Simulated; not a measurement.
# O4BrHoBi2, r2SCAN: a self-consistent calculation at fixed positions

Program: an electronic-structure code (development build), plane waves with its own PAW datasets. The cell is a slab in vacuum. It was generated, and needn't be a real material.

## Input

Lengths are in Å, energies in eV and positions fractional. Keys for the starting density, mixing and convergence are left out.

```yaml
crystal:
  lattice:
    - [9.218879, 0.0, 0.0]
    - [0.019679, -3.92435, 0.0]
    - [0.0, 0.0, 19.10648594]
  atoms:
    - { symbol: O, position: [0.842881, 0.976154, 0.45356795] }
    - { symbol: O, position: [0.842786, 0.506094, 0.54994001] }
    - { symbol: O, position: [0.153048, 0.026455, 0.44526866] }
    - { symbol: O, position: [0.145021, 0.525487, 0.55018815] }
    - { symbol: Br, position: [0.503579, 0.002097, 0.55512489] }
    - { symbol: Ho, position: [0.009587, 0.980458, 0.5483832] }
    - { symbol: Bi, position: [0.727101, 0.497511, 0.44487511] }
    - { symbol: Bi, position: [0.279369, 0.496624, 0.44933059] }
kpoints:
  mp_grid: { grid: [2, 5, 1], shift: [0.0, 0.0, 0.0] }
magnetization:
  spin_polarized: true
scf:
  occupations: { method: fermi_dirac }
hamiltonian:
  pseudopotentials: { kind: paw }
  xc: r2scan
efield:
  axis: 3
  dipole_correction: true
basis:
  ecutwfc: 500
```

## Result

- Free energy: -41222.5775 eV per cell, -5152.8222 eV per atom (its zero depends on the PAW datasets)
- Energy extrapolated to zero smearing: -41222.5773 eV per cell
- Valence electrons: 82
- k-points at the start of the run: 6
- Spin: collinear
- Total spin moment of the cell: about 4.0 μB

Electrons near each atom are the smooth valence density's integral over a sphere (radii in Å: O 0.95, Br 1.40, Ho 1.40, Bi 1.40). The spheres may overlap, only waves up to 11 Å⁻¹ are summed, and the values aren't ionic charges. The spin moments are the program's own, from other spheres that don't overlap.

| Atom | Electrons | Spin moment, μB |
|---|---|---|
| O 1 | 5.62 | 0.00 |
| O 2 | 5.55 | 0.02 |
| O 3 | 5.61 | 0.00 |
| O 4 | 5.63 | 0.01 |
| Br 5 | 5.96 | 0.00 |
| Ho 6 | 18.69 | 3.90 |
| Bi 7 | 12.62 | 0.00 |
| Bi 8 | 12.57 | 0.00 |

Long-wave Fourier components of the smooth valence density, as its integral over the cell times exp(-iG·r), in electrons:

| h k l | d, Å | Re | Im |
|---|---|---|---|
| 0 0 1 | 19.107 | -76.7 | -0.99 |
| 0 0 2 | 9.553 | 62.1 | 1.52 |
| 1 0 0 | 9.219 | 22.1 | -0.54 |
| 1 0 1 | 8.303 | -20.7 | 5.42 |
| 1 0 -1 | 8.303 | -21.4 | -4.31 |
| 1 0 2 | 6.634 | 17.4 | -9.74 |
| 1 0 -2 | 6.634 | 18.7 | 8.60 |
| 0 0 3 | 6.369 | -41.4 | -1.35 |
| 1 0 3 | 5.240 | -12.6 | 13.0 |
| 1 0 -3 | 5.240 | -14.2 | -11.9 |
| 0 0 4 | 4.777 | 18.7 | 0.55 |
| 2 0 0 | 4.609 | -6.75 | -1.75 |
| 2 0 1 | 4.481 | 6.76 | 14.6 |
| 2 0 -1 | 4.481 | 5.55 | -11.5 |

This state isn't known to be the ground state. An open f shell has many self-consistent states, and a run often ends in a higher one.
